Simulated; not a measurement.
# Na2Yb2Se4, PBE: a self-consistent calculation at fixed positions

Program: an electronic-structure code (development build), plane waves with its own PAW datasets. The cell is a known structure type with other elements put in, at an estimated volume. It was generated, and needn't be a real material.

## Input

Lengths are in Å, energies in eV and positions fractional. Keys for the starting density, mixing and convergence are left out.

```yaml
crystal:
  lattice:
    - [4.03786094, 6.99377939, 0.0]
    - [-2.01893047, 3.4968897, 0.0]
    - [0.0, -2.33125675, 7.11184147]
  atoms:
    - { symbol: Na, position: [0.0, 0.0, 0.0] }
    - { symbol: Na, position: [0.5, 0.0, 0.0] }
    - { symbol: Yb, position: [0.25, 0.5, 0.5], spin: 2.0 }
    - { symbol: Yb, position: [0.75, 0.5, 0.5], spin: 2.0 }
    - { symbol: Se, position: [0.11979, 0.23958, 0.71874] }
    - { symbol: Se, position: [0.61979, 0.23958, 0.71874] }
    - { symbol: Se, position: [0.38021, 0.76042, 0.28126] }
    - { symbol: Se, position: [0.88021, 0.76042, 0.28126] }
kpoints:
  mp_grid: { grid: [3, 5, 3], shift: [0.5, 0.5, 0.0] }
magnetization:
  spin_polarized: true
scf:
  occupations: { method: fermi_dirac }
hamiltonian:
  pseudopotentials: { kind: paw }
  xc: pbe
basis:
  ecutwfc: 420
```

## Result

- Free energy: -52450.8610 eV per cell, -6556.3576 eV per atom (its zero depends on the PAW datasets)
- Energy extrapolated to zero smearing: -52450.6822 eV per cell
- Valence electrons: 130
- k-points at the start of the run: 23
- Spin: collinear
- Total spin moment of the cell: about 0.9 μB

Electrons near each atom are the smooth valence density's integral over a sphere (radii in Å: Na 1.40, Yb 1.40, Se 1.40). The spheres may overlap, only waves up to 11 Å⁻¹ are summed, and the values aren't ionic charges. The spin moments are the program's own, from other spheres that don't overlap.

| Atom | Electrons | Spin moment, μB |
|---|---|---|
| Na 1 | 8.23 | 0.00 |
| Na 2 | 8.23 | 0.00 |
| Yb 3 | 22.02 | 0.36 |
| Yb 4 | 22.02 | 0.36 |
| Se 5 | 15.09 | 0.03 |
| Se 6 | 15.09 | 0.03 |
| Se 7 | 15.09 | 0.03 |
| Se 8 | 15.09 | 0.03 |

Long-wave Fourier components of the smooth valence density, as its integral over the cell times exp(-iG·r), in electrons:

| h k l | d, Å | Re | Im |
|---|---|---|---|
| 0 0 1 | 7.112 | -39.0 | 0.00 |
| 0 0 2 | 3.556 | 5.26 | 0.00 |
| 2 0 0 | 3.451 | -18.1 | 0.00 |
| 0 1 0 | 3.451 | -18.1 | 0.00 |
| 2 1 -1 | 3.451 | -18.1 | 0.00 |
| 0 1 -1 | 3.323 | 2.25 | 0.00 |
| 2 1 0 | 3.323 | 2.24 | 0.00 |
| 2 0 -1 | 3.323 | 2.25 | 0.00 |
| 2 0 1 | 2.924 | 86.9 | 0.00 |
| 0 1 1 | 2.924 | 86.9 | 0.00 |
| 2 1 -2 | 2.924 | 86.9 | 0.00 |
| 0 1 -2 | 2.705 | -4.86 | 0.00 |
| 2 1 1 | 2.705 | -4.86 | 0.00 |
| 2 0 -2 | 2.705 | -4.86 | 0.00 |

This state isn't known to be the ground state.
